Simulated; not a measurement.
# Cs2Y2Cd2Se6, r2SCAN: a self-consistent calculation at fixed positions

Program: an electronic-structure code (development build), plane waves with its own PAW datasets. The cell is a known structure type with other elements put in, at an estimated volume, with no exact symmetry. It was generated, and needn't be a real material.

## Input

Lengths are in Å, energies in eV and positions fractional. Keys for the starting density, mixing and convergence are left out.

```yaml
crystal:
  lattice:
    - [4.07326569, -0.02651582, 0.0136653]
    - [2.08611328, -7.71043725, 0.00799469]
    - [-0.03567106, 0.00162557, -10.67344162]
  atoms:
    - { symbol: Cs, position: [0.769598, 0.525683, 0.767606] }
    - { symbol: Cs, position: [0.241, 0.47792, 0.258763] }
    - { symbol: "Y", position: [0.967342, 0.982232, 0.99529] }
    - { symbol: "Y", position: [0.015915, 0.989718, 0.473718] }
    - { symbol: Cd, position: [0.524673, 0.088983, 0.769451] }
    - { symbol: Cd, position: [0.53832, 0.882083, 0.241789] }
    - { symbol: Se, position: [0.422579, 0.236831, 0.952243] }
    - { symbol: Se, position: [0.562717, 0.765529, 0.454533] }
    - { symbol: Se, position: [0.657595, 0.727554, 0.059963] }
    - { symbol: Se, position: [0.355458, 0.238232, 0.552662] }
    - { symbol: Se, position: [0.027338, 0.860771, 0.752896] }
    - { symbol: Se, position: [0.954639, 0.118496, 0.23643] }
kpoints:
  mp_grid: { grid: [5, 3, 2], shift: [0.0, 0.0, 0.5] }
magnetization:
  spin_polarized: false
scf:
  occupations: { method: fermi_dirac, width: 0.0109 }
  lower_state_search: "off"
hamiltonian:
  pseudopotentials: { kind: paw }
  xc: r2scan
basis:
  ecutwfc: 500
```

## Result

- Free energy: -68512.4364 eV per cell, -5709.3697 eV per atom (its zero depends on the PAW datasets)
- Energy extrapolated to zero smearing: -68512.4364 eV per cell
- Valence electrons: 176
- k-points at the start of the run: 15
- Spin: not polarised

Electrons near each atom are the smooth valence density's integral over a sphere (radii in Å: Cs 1.40, Y 1.40, Cd 1.40, Se 1.40). The spheres may overlap, only waves up to 11 Å⁻¹ are summed, and the values aren't ionic charges.

| Atom | Electrons |
|---|---|
| Cs 1 | 6.72 |
| Cs 2 | 6.71 |
| Y 3 | 8.93 |
| Y 4 | 8.95 |
| Cd 5 | 19.14 |
| Cd 6 | 19.10 |
| Se 7 | 15.34 |
| Se 8 | 15.32 |
| Se 9 | 15.31 |
| Se 10 | 15.11 |
| Se 11 | 15.28 |
| Se 12 | 15.22 |

Long-wave Fourier components of the smooth valence density, as its integral over the cell times exp(-iG·r), in electrons:

| h k l | d, Å | Re | Im |
|---|---|---|---|
| 0 0 1 | 10.673 | 5.17 | -1.87 |
| 0 1 0 | 7.697 | 56.1 | 5.68 |
| 0 1 -1 | 6.244 | -16.8 | -1.60 |
| 0 1 1 | 6.242 | 17.2 | -0.67 |
| 0 0 2 | 5.337 | -12.9 | 2.96 |
| 0 1 -2 | 4.386 | -20.0 | -7.37 |
| 0 1 2 | 4.385 | -15.7 | 0.47 |
| 1 1 0 | 3.950 | -26.4 | 5.48 |
| 1 0 0 | 3.925 | -29.4 | 7.74 |
| 0 2 0 | 3.848 | -20.8 | -1.50 |
| 1 1 -1 | 3.712 | 32.9 | 9.66 |
| 1 1 1 | 3.697 | -34.7 | 7.27 |
| 1 0 -1 | 3.691 | -8.20 | 12.5 |
| 1 0 1 | 3.676 | 8.41 | 11.8 |

This state isn't known to be the ground state.
